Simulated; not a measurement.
# O6Ba2MoCo, a composed functional: a self-consistent calculation at fixed positions

Program: an electronic-structure code (development build), plane waves with its own PAW datasets. The cell is strained, with displaced atoms. It was generated, and needn't be a real material.

## Input

Lengths are in Å, energies in eV and positions fractional. Keys for the starting density, mixing and convergence are left out.

```yaml
crystal:
  lattice:
    - [-0.000953, 3.926101, 3.928165]
    - [3.927367, 4.8e-05, 3.927165]
    - [3.927757, 3.925491, -0.000343]
  atoms:
    - { symbol: O, position: [0.762654, 0.263131, 0.202687] }
    - { symbol: O, position: [0.280635, 0.748041, 0.260202] }
    - { symbol: O, position: [0.293069, 0.758497, 0.71669] }
    - { symbol: O, position: [0.71716, 0.276907, 0.753989] }
    - { symbol: O, position: [0.262568, 0.224148, 0.77897] }
    - { symbol: O, position: [0.775532, 0.75055, 0.249915] }
    - { symbol: Ba, position: [0.25665, 0.257846, 0.237609] }
    - { symbol: Ba, position: [0.748663, 0.747721, 0.785809] }
    - { symbol: Mo, position: [0.535696, 0.477371, 0.500405] }
    - { symbol: Co, position: [0.032075, 0.001781, 0.961582] }
kpoints:
  mp_grid: { grid: [2, 2, 2], shift: [0, 0, 0] }
magnetization:
  spin_polarized: false
scf:
  occupations: { method: gaussian, width: 0.2999 }
hamiltonian:
  pseudopotentials: { kind: paw }
  xc:
    exchange: pbe
    correlation: pbe
    exx: { coeff: 0.23, omega: 0.176 }
basis:
  ecutwfc: 420
```

## Result

The hybrid ran on the mesh above. Its free energy and density were then corrected to a 4×4×4 mesh, by adding the change that a PBE run showed between the two meshes.

- Free energy: -25397.9685 eV per cell, -2539.7968 eV per atom (its zero depends on the PAW datasets)
- Valence electrons: 87
- k-points at the start of the run: 8
- Spin: not polarised

Electrons near each atom are the smooth valence density's integral over a sphere (radii in Å: O 0.95, Ba 1.40, Mo 1.40, Co 1.39). The spheres may overlap, only waves up to 11 Å⁻¹ are summed, and the values aren't ionic charges.

| Atom | Electrons |
|---|---|
| O 1 | 5.73 |
| O 2 | 5.74 |
| O 3 | 5.78 |
| O 4 | 5.90 |
| O 5 | 5.79 |
| O 6 | 5.74 |
| Ba 7 | 7.47 |
| Ba 8 | 7.50 |
| Mo 9 | 13.73 |
| Co 10 | 17.40 |

Long-wave Fourier components of the smooth valence density, as its integral over the cell times exp(-iG·r), in electrons:

| h k l | d, Å | Re | Im |
|---|---|---|---|
| 1 0 0 | 4.536 | 1.26 | -0.61 |
| 0 0 1 | 4.535 | 6.91 | 3.30 |
| 1 1 1 | 4.534 | 3.53 | 1.44 |
| 0 1 0 | 4.534 | 3.80 | -1.31 |
| 0 1 1 | 3.928 | 22.9 | 2.13 |
| 1 1 0 | 3.928 | 22.4 | -6.14 |
| 1 0 1 | 3.926 | 23.0 | -1.59 |
| 1 0 -1 | 2.778 | 15.4 | -2.09 |
| 1 2 1 | 2.777 | 16.0 | -0.86 |
| 1 -1 0 | 2.777 | 15.8 | -6.23 |
| 2 1 1 | 2.777 | 16.1 | -3.26 |
| 1 1 2 | 2.776 | 15.8 | -1.18 |
| 0 1 -1 | 2.776 | 15.4 | -5.55 |
| 1 -1 -1 | 2.369 | 4.05 | -2.97 |

This state isn't known to be the ground state.
